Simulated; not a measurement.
# O8Fe4Mn2, PBE: a self-consistent calculation at fixed positions

Program: an electronic-structure code (development build), plane waves with its own PAW datasets. The cell matches entry 1528316 of the Crystallography Open Database, at 1.031 times its volume per atom.

## Input

Lengths are in Å, energies in eV and positions fractional. Keys for the starting density, mixing and convergence are left out.

```yaml
crystal:
  lattice:
    - [0.0, 4.292397, 4.292397]
    - [4.292397, 0.0, 4.292397]
    - [4.292397, 4.292397, 0.0]
  atoms:
    - { symbol: O, position: [0.2639, 0.2639, 0.2639] }
    - { symbol: O, position: [0.2917, 0.7361, 0.7361] }
    - { symbol: O, position: [0.2639, 0.2639, 0.7083] }
    - { symbol: O, position: [0.7361, 0.2917, 0.7361] }
    - { symbol: O, position: [0.7083, 0.2639, 0.2639] }
    - { symbol: O, position: [0.7361, 0.7361, 0.7361] }
    - { symbol: O, position: [0.2639, 0.7083, 0.2639] }
    - { symbol: O, position: [0.7361, 0.7361, 0.2917] }
    - { symbol: Fe, position: [0.5, 0.5, 0.5] }
    - { symbol: Fe, position: [0.0, 0.5, 0.5] }
    - { symbol: Fe, position: [0.5, 0.5, 0.0] }
    - { symbol: Fe, position: [0.5, 0.0, 0.5] }
    - { symbol: Mn, position: [0.125, 0.125, 0.125] }
    - { symbol: Mn, position: [0.875, 0.875, 0.875] }
kpoints:
  mp_grid: { grid: [4, 4, 4], shift: [0.0, 0.0, 0.0] }
magnetization:
  spin_polarized: false
scf:
  occupations: { method: fermi_dirac }
  lower_state_search: "off"
hamiltonian:
  pseudopotentials: { kind: paw }
  xc: pbe
basis:
  ecutwfc: 420
```

## Result

- Free energy: -30250.8504 eV per cell, -2160.7750 eV per atom (its zero depends on the PAW datasets)
- Energy extrapolated to zero smearing: -30250.4328 eV per cell
- Valence electrons: 142
- k-points at the start of the run: 8
- Spin: not polarised

Electrons near each atom are the smooth valence density's integral over a sphere (radii in Å: O 0.95, Fe 1.40, Mn 1.40). The spheres may overlap, only waves up to 11 Å⁻¹ are summed, and the values aren't ionic charges.

| Atom | Electrons |
|---|---|
| O 1 | 5.61 |
| O 2 | 5.61 |
| O 3 | 5.61 |
| O 4 | 5.61 |
| O 5 | 5.61 |
| O 6 | 5.61 |
| O 7 | 5.61 |
| O 8 | 5.61 |
| Fe 9 | 16.02 |
| Fe 10 | 16.02 |
| Fe 11 | 16.02 |
| Fe 12 | 16.02 |
| Mn 13 | 14.32 |
| Mn 14 | 14.32 |

Long-wave Fourier components of the smooth valence density, as its integral over the cell times exp(-iG·r), in electrons:

| h k l | d, Å | Re | Im |
|---|---|---|---|
| 0 0 1 | 4.956 | -15.3 | 0.00 |
| 0 1 0 | 4.956 | -15.3 | 0.00 |
| 1 0 0 | 4.956 | -15.3 | 0.00 |
| 1 1 1 | 4.956 | 15.3 | 0.00 |
| 1 2 1 | 3.035 | -21.8 | 0.00 |
| 2 1 1 | 3.035 | -21.8 | 0.00 |
| 0 1 -1 | 3.035 | 21.8 | 0.00 |
| 1 0 -1 | 3.035 | 21.8 | 0.00 |
| 1 1 2 | 3.035 | -21.8 | 0.00 |
| 1 -1 0 | 3.035 | 21.8 | 0.00 |
| 0 1 2 | 2.588 | -32.7 | 0.00 |
| 0 2 1 | 2.588 | -32.7 | 0.00 |
| 1 0 2 | 2.588 | -32.7 | 0.00 |
| 1 1 -1 | 2.588 | 32.7 | 0.00 |

This state isn't known to be the ground state.
